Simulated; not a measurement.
# Al4C4Mg2, r2SCAN: a self-consistent calculation at fixed positions

Program: an electronic-structure code (development build), plane waves with its own PAW datasets. The cell is disordered. It was generated, and needn't be a real material.

## Input

Lengths are in Å, energies in eV and positions fractional. Keys for the starting density, mixing and convergence are left out.

```yaml
crystal:
  lattice:
    - [5.401839, -0.032166, 1.049092]
    - [0.904514, 4.826255, -0.235528]
    - [0.272427, 0.577904, 4.424212]
  atoms:
    - { symbol: Al, position: [0.005745, 0.072465, 0.95943] }
    - { symbol: Al, position: [0.556382, 0.129218, 0.99336] }
    - { symbol: Al, position: [0.773019, 0.688979, 0.275618] }
    - { symbol: Al, position: [0.21194, 0.598998, 0.994088] }
    - { symbol: C, position: [0.074395, 0.341516, 0.390036] }
    - { symbol: C, position: [0.55827, 0.753074, 0.791408] }
    - { symbol: C, position: [0.801469, 0.468795, 0.873847] }
    - { symbol: C, position: [0.895794, 0.78959, 0.663891] }
    - { symbol: Mg, position: [0.286743, 0.892351, 0.453009] }
    - { symbol: Mg, position: [0.456161, 0.358402, 0.50266] }
kpoints:
  mp_grid: { grid: [4, 4, 4], shift: [0.0, 0.5, 0.5] }
magnetization:
  spin_polarized: false
scf:
  occupations: { method: fermi_dirac }
  lower_state_search: "off"
hamiltonian:
  pseudopotentials: { kind: paw }
  xc: r2scan
basis:
  ecutwfc: 500
```

## Result

- Free energy: -7007.2355 eV per cell, -700.7236 eV per atom (its zero depends on the PAW datasets)
- Energy extrapolated to zero smearing: -7007.1826 eV per cell
- Valence electrons: 48
- k-points at the start of the run: 32
- Spin: not polarised

Electrons near each atom are the smooth valence density's integral over a sphere (radii in Å: Al 1.40, C 1.06, Mg 1.40). The spheres may overlap, only waves up to 11 Å⁻¹ are summed, and the values aren't ionic charges.

| Atom | Electrons |
|---|---|
| Al 1 | 2.49 |
| Al 2 | 2.57 |
| Al 3 | 2.66 |
| Al 4 | 2.64 |
| C 5 | 3.51 |
| C 6 | 3.74 |
| C 7 | 3.70 |
| C 8 | 3.68 |
| Mg 9 | 9.50 |
| Mg 10 | 9.44 |

Long-wave Fourier components of the smooth valence density, as its integral over the cell times exp(-iG·r), in electrons:

| h k l | d, Å | Re | Im |
|---|---|---|---|
| 1 0 0 | 5.272 | -5.90 | -5.39 |
| 0 1 0 | 4.841 | -2.09 | 2.28 |
| 0 0 1 | 4.325 | -13.2 | 2.52 |
| 1 1 0 | 3.863 | 1.33 | -2.86 |
| 1 0 1 | 3.817 | 0.06 | 9.64 |
| 1 -1 0 | 3.328 | 1.67 | -7.58 |
| 0 1 1 | 3.312 | -4.60 | -0.10 |
| 1 1 1 | 3.249 | -4.39 | -2.45 |
| 0 1 -1 | 3.145 | 1.98 | 3.18 |
| 1 0 -1 | 3.012 | 11.4 | 11.1 |
| 1 -1 1 | 2.796 | -1.69 | 9.29 |
| 2 0 0 | 2.636 | 1.46 | 6.50 |
| 1 1 -1 | 2.615 | -2.81 | -1.26 |
| 2 0 1 | 2.534 | -3.06 | -3.66 |

This state isn't known to be the ground state.
